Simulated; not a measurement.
# Tm2Os4, a composed functional: a self-consistent calculation at fixed positions

Program: an electronic-structure code (development build), plane waves with its own PAW datasets. The cell is a known structure type with other elements put in, at an estimated volume. It was generated, and needn't be a real material.

## Input

Lengths are in Å, energies in eV and positions fractional. Keys for the starting density, mixing and convergence are left out.

```yaml
crystal:
  lattice:
    - [0.0, 3.765163, 3.765163]
    - [3.765163, 0.0, 3.765163]
    - [3.765163, 3.765163, 0.0]
  atoms:
    - { symbol: Tm, position: [0.0, 0.0, 0.0] }
    - { symbol: Tm, position: [0.25, 0.25, 0.25] }
    - { symbol: Os, position: [0.625, 0.625, 0.625] }
    - { symbol: Os, position: [0.125, 0.625, 0.625] }
    - { symbol: Os, position: [0.625, 0.625, 0.125] }
    - { symbol: Os, position: [0.625, 0.125, 0.625] }
kpoints:
  mp_grid: { grid: [4, 4, 4], shift: [0.0, 0.0, 0.0] }
magnetization:
  spin_polarized: false
scf:
  occupations: { method: fermi_dirac, width: 0.0154 }
  lower_state_search: "off"
hamiltonian:
  pseudopotentials: { kind: paw }
  xc: { exchange: slater, correlation: pbe }
basis:
  ecutwfc: 420
```

## Result

- Free energy: -69324.7987 eV per cell, -11554.1331 eV per atom (its zero depends on the PAW datasets)
- Energy extrapolated to zero smearing: -69324.7855 eV per cell
- Valence electrons: 110
- k-points at the start of the run: 8
- Spin: not polarised

Electrons near each atom are the smooth valence density's integral over a sphere (radii in Å: Tm 1.40, Os 1.40). The spheres may overlap, only waves up to 11 Å⁻¹ are summed, and the values aren't ionic charges.

| Atom | Electrons |
|---|---|
| Tm 1 | 21.01 |
| Tm 2 | 21.01 |
| Os 3 | 15.02 |
| Os 4 | 15.02 |
| Os 5 | 15.02 |
| Os 6 | 15.02 |

Long-wave Fourier components of the smooth valence density, as the integral over the cell of the density times exp(-iG·r), in electrons:

| h k l | d, Å | Re | Im |
|---|---|---|---|
| 0 0 1 | 4.348 | 1.76 | -1.76 |
| 0 1 0 | 4.348 | 1.76 | -1.76 |
| 1 0 0 | 4.348 | 1.76 | -1.76 |
| 1 1 1 | 4.348 | 1.76 | 1.76 |
| 0 1 -1 | 2.662 | 29.0 | 0.00 |
| 1 0 -1 | 2.662 | 29.0 | 0.00 |
| 1 1 2 | 2.662 | 29.0 | 0.00 |
| 1 2 1 | 2.662 | 29.0 | 0.00 |
| 1 -1 0 | 2.662 | 29.0 | 0.00 |
| 2 1 1 | 2.662 | 29.0 | 0.00 |
| 1 1 -1 | 2.271 | 21.8 | -21.8 |
| 1 2 0 | 2.271 | 21.8 | 21.8 |
| 2 1 0 | 2.271 | 21.8 | 21.8 |
| 2 2 1 | 2.271 | 21.8 | -21.8 |

This state isn't known to be the ground state. Spin polarisation was switched off, and a magnetic state may lie much lower.
